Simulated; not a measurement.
# GaNb4S8, r2SCAN: a self-consistent calculation at fixed positions

Program: an electronic-structure code (development build), plane waves with its own PAW datasets. The cell is a slab in vacuum. It was generated, and needn't be a real material.

## Input

Lengths are in Å, energies in eV and positions fractional. Keys for the starting density, mixing and convergence are left out.

```yaml
crystal:
  lattice:
    - [6.68026, 0.0, 0.0]
    - [-2.55627, 6.357263, 0.0]
    - [0.0, 0.0, 22.04515892]
  atoms:
    - { symbol: Ga, position: [0.792483, 0.290459, 0.55940578] }
    - { symbol: Nb, position: [0.716646, 0.719777, 0.45686426] }
    - { symbol: Nb, position: [0.283616, 0.688184, 0.45096501] }
    - { symbol: Nb, position: [0.114962, 0.968739, 0.61442782] }
    - { symbol: Nb, position: [0.327712, 0.33313, 0.45501896] }
    - { symbol: S, position: [0.078823, 0.426252, 0.38557218] }
    - { symbol: S, position: [0.607852, 0.427782, 0.39449815] }
    - { symbol: S, position: [0.439765, 0.621338, 0.5297318] }
    - { symbol: S, position: [0.614342, 0.916788, 0.39244512] }
    - { symbol: S, position: [0.458774, 0.116472, 0.5204532] }
    - { symbol: S, position: [0.937291, 0.088409, 0.52731614] }
    - { symbol: S, position: [0.068157, 0.898572, 0.41673596] }
    - { symbol: S, position: [0.938247, 0.60903, 0.51911116] }
kpoints:
  mp_grid: { grid: [3, 3, 1], shift: [0.0, 0.5, 0.0] }
magnetization:
  spin_polarized: false
scf:
  occupations: { method: gaussian, width: 0.1284 }
  lower_state_search: "off"
hamiltonian:
  pseudopotentials: { kind: paw }
  xc: r2scan
efield:
  axis: 3
  dipole_correction: true
  amplitude: 0.029
basis:
  ecutwfc: 500
```

## Result

- Free energy: -29292.9804 eV per cell, -2253.3062 eV per atom (its zero depends on the PAW datasets)
- Energy extrapolated to zero smearing: -29292.9285 eV per cell
- Valence electrons: 113
- k-points at the start of the run: 5
- Spin: not polarised

Electrons near each atom are the smooth valence density's integral over a sphere (radii in Å: Ga 1.40, Nb 1.40, S 1.32). The spheres may overlap, only waves up to 11 Å⁻¹ are summed, and the values aren't ionic charges.

| Atom | Electrons |
|---|---|
| Ga 1 | 12.41 |
| Nb 2 | 11.86 |
| Nb 3 | 11.80 |
| Nb 4 | 10.97 |
| Nb 5 | 11.64 |
| S 6 | 5.35 |
| S 7 | 5.56 |
| S 8 | 5.78 |
| S 9 | 5.41 |
| S 10 | 5.38 |
| S 11 | 5.49 |
| S 12 | 5.41 |
| S 13 | 5.54 |

Long-wave Fourier components of the smooth valence density, as the integral over the cell of the density times exp(-iG·r), in electrons:

| h k l | d, Å | Re | Im |
|---|---|---|---|
| 0 0 1 | 22.045 | -101 | -8.53 |
| 0 0 2 | 11.023 | 69.4 | 14.2 |
| 0 0 3 | 7.348 | -32.7 | -15.5 |
| 0 1 0 | 6.357 | -4.24 | 3.82 |
| 1 0 0 | 6.198 | 2.55 | -2.78 |
| 0 1 1 | 6.108 | 11.7 | 6.52 |
| 0 1 -1 | 6.108 | -0.67 | -13.7 |
| 1 0 1 | 5.967 | -1.94 | 10.3 |
| 1 0 -1 | 5.967 | 0.60 | -6.67 |
| 1 -1 0 | 5.604 | 7.13 | -1.43 |
| 0 0 4 | 5.511 | 3.73 | 12.9 |
| 0 1 2 | 5.507 | -20.3 | -12.3 |
| 0 1 -2 | 5.507 | 3.56 | 18.2 |
| 1 -1 1 | 5.432 | 1.27 | -2.15 |

This state isn't known to be the ground state.
